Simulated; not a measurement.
# Te2OsSc6, PBE +U: a self-consistent calculation at fixed positions

Program: an electronic-structure code (development build), plane waves with its own PAW datasets. The cell is disordered. It was generated, and needn't be a real material.

## Input

Lengths are in Å, energies in eV and positions fractional. Keys for the starting density, mixing and convergence are left out.

```yaml
crystal:
  lattice:
    - [5.508096, 0.816395, 0.271184]
    - [0.023083, 5.849245, 0.285544]
    - [-0.110759, -0.972039, 6.865818]
  atoms:
    - { symbol: Te, position: [0.915469, 0.718944, 0.685135] }
    - { symbol: Te, position: [0.828594, 0.086432, 0.950083] }
    - { symbol: Os, position: [0.421435, 0.000176, 0.132619] }
    - { symbol: Sc, position: [0.279749, 0.017078, 0.730588] }
    - { symbol: Sc, position: [0.188389, 0.590878, 0.04069] }
    - { symbol: Sc, position: [0.648243, 0.337468, 0.632705] }
    - { symbol: Sc, position: [0.170667, 0.354882, 0.418175] }
    - { symbol: Sc, position: [0.881057, 0.944867, 0.334045] }
    - { symbol: Sc, position: [0.687529, 0.487979, 0.221818] }
kpoints:
  mp_grid: { grid: [3, 3, 3], shift: [0.0, 0.5, 0.0] }
magnetization:
  spin_polarized: false
scf:
  occupations: { method: fermi_dirac }
hamiltonian:
  pseudopotentials: { kind: paw }
  xc: pbe
  hubbard:
    projectors: all-electron-ortho-atomic
    sites: [{ species: Os, l: d, u_eff: 2.46 }]
basis:
  ecutwfc: 420
```

## Result

- Free energy: -38156.0395 eV per cell, -4239.5599 eV per atom (its zero depends on the PAW datasets)
- Energy extrapolated to zero smearing: -38155.8452 eV per cell
- Valence electrons: 114
- k-points at the start of the run: 14
- Spin: not polarised

Electrons near each atom are the smooth valence density's integral over a sphere (radii in Å: Te 1.40, Os 1.40, Sc 1.40). The spheres may overlap, only waves up to 11 Å⁻¹ are summed, and the values aren't ionic charges.

| Atom | Electrons |
|---|---|
| Te 1 | 14.34 |
| Te 2 | 14.33 |
| Os 3 | 14.64 |
| Sc 4 | 9.49 |
| Sc 5 | 9.45 |
| Sc 6 | 9.55 |
| Sc 7 | 9.58 |
| Sc 8 | 9.58 |
| Sc 9 | 9.50 |

Eigenvalues of the Hubbard occupation matrices (for one spin):

- Os 3 5d: 0.66 0.70 0.74 0.80 0.82

Long-wave Fourier components of the smooth valence density, as its integral over the cell times exp(-iG·r), in electrons:

| h k l | d, Å | Re | Im |
|---|---|---|---|
| 0 0 1 | 6.904 | 7.55 | -1.63 |
| 0 1 0 | 5.762 | 13.2 | -2.48 |
| 1 0 0 | 5.508 | 9.81 | 8.61 |
| 0 1 -1 | 4.645 | 17.0 | 0.22 |
| 1 0 1 | 4.362 | -9.87 | 7.29 |
| 1 1 0 | 4.329 | -1.78 | 11.5 |
| 1 0 -1 | 4.251 | -3.16 | -11.4 |
| 0 1 1 | 4.231 | 9.98 | 4.96 |
| 1 1 -1 | 3.754 | 12.4 | -3.32 |
| 1 -1 0 | 3.706 | -4.02 | -12.0 |
| 1 1 1 | 3.587 | 2.22 | 4.06 |
| 0 0 2 | 3.452 | -7.58 | -14.2 |
| 1 -1 1 | 3.378 | -2.98 | 11.1 |
| 1 -1 -1 | 3.163 | -29.0 | 11.1 |

This state isn't known to be the ground state.
